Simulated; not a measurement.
# N4C2F2, r2SCAN: a self-consistent calculation at fixed positions

Program: an electronic-structure code (development build), plane waves with its own PAW datasets. The cell is a known structure type with other elements put in, at an estimated volume. It was generated, and needn't be a real material.

## Input

Lengths are in Å, energies in eV and positions fractional. Keys for the starting density, mixing and convergence are left out.

```yaml
crystal:
  lattice:
    - [2.891306, 0.0, 0.0]
    - [1.445653, -2.985099, 0.0]
    - [0.0, 0.0, -9.083828]
  atoms:
    - { symbol: "N", position: [0.3826, 0.2348, 0.6185] }
    - { symbol: "N", position: [0.6174, 0.7652, 0.1185] }
    - { symbol: "N", position: [0.6174, 0.7652, 0.3815] }
    - { symbol: "N", position: [0.3826, 0.2348, 0.8815] }
    - { symbol: C, position: [0.3889, 0.2222, 0.75] }
    - { symbol: C, position: [0.6111, 0.7778, 0.25] }
    - { symbol: F, position: [0.0, 0.0, 0.0] }
    - { symbol: F, position: [0.0, 0.0, 0.5] }
kpoints:
  mp_grid: { grid: [7, 6, 2], shift: [0.0, 0.0, 0.0] }
magnetization:
  spin_polarized: false
scf:
  occupations: { method: fermi_dirac, width: 0.0607 }
  lower_state_search: "off"
hamiltonian:
  pseudopotentials: { kind: paw }
  xc: r2scan
basis:
  ecutwfc: 500
```

## Result

- Free energy: -3644.3136 eV per cell, -455.5392 eV per atom (its zero depends on the PAW datasets)
- Energy extrapolated to zero smearing: -3644.2933 eV per cell
- Valence electrons: 42
- k-points at the start of the run: 44
- Spin: not polarised

Electrons near each atom are the smooth valence density's integral over a sphere (radii in Å: N 1.02, C 1.06, F 0.96). The spheres may overlap, only waves up to 11 Å⁻¹ are summed, and the values aren't ionic charges.

| Atom | Electrons |
|---|---|
| N 1 | 5.12 |
| N 2 | 5.12 |
| N 3 | 5.12 |
| N 4 | 5.12 |
| C 5 | 5.48 |
| C 6 | 5.48 |
| F 7 | 6.51 |
| F 8 | 6.51 |

Long-wave Fourier components of the smooth valence density, as its integral over the cell times exp(-iG·r), in electrons:

| h k l | d, Å | Re | Im |
|---|---|---|---|
| 0 0 2 | 4.542 | 8.00 | 0.00 |
| 0 1 0 | 2.985 | 12.3 | 0.00 |
| 0 1 1 | 2.836 | 12.4 | 0.00 |
| 0 1 -1 | 2.836 | -12.4 | 0.00 |
| 1 0 0 | 2.602 | -1.62 | 0.00 |
| 1 1 0 | 2.602 | -1.62 | 0.00 |
| 1 0 1 | 2.502 | 7.46 | 0.00 |
| 1 0 -1 | 2.502 | -7.46 | 0.00 |
| 1 1 1 | 2.502 | -7.46 | 0.00 |
| 1 1 -1 | 2.502 | 7.46 | 0.00 |
| 0 1 2 | 2.495 | 8.72 | 0.00 |
| 0 1 -2 | 2.495 | 8.72 | 0.00 |
| 0 0 4 | 2.271 | 2.49 | 0.00 |
| 1 0 2 | 2.258 | 10.6 | 0.00 |

This state isn't known to be the ground state.
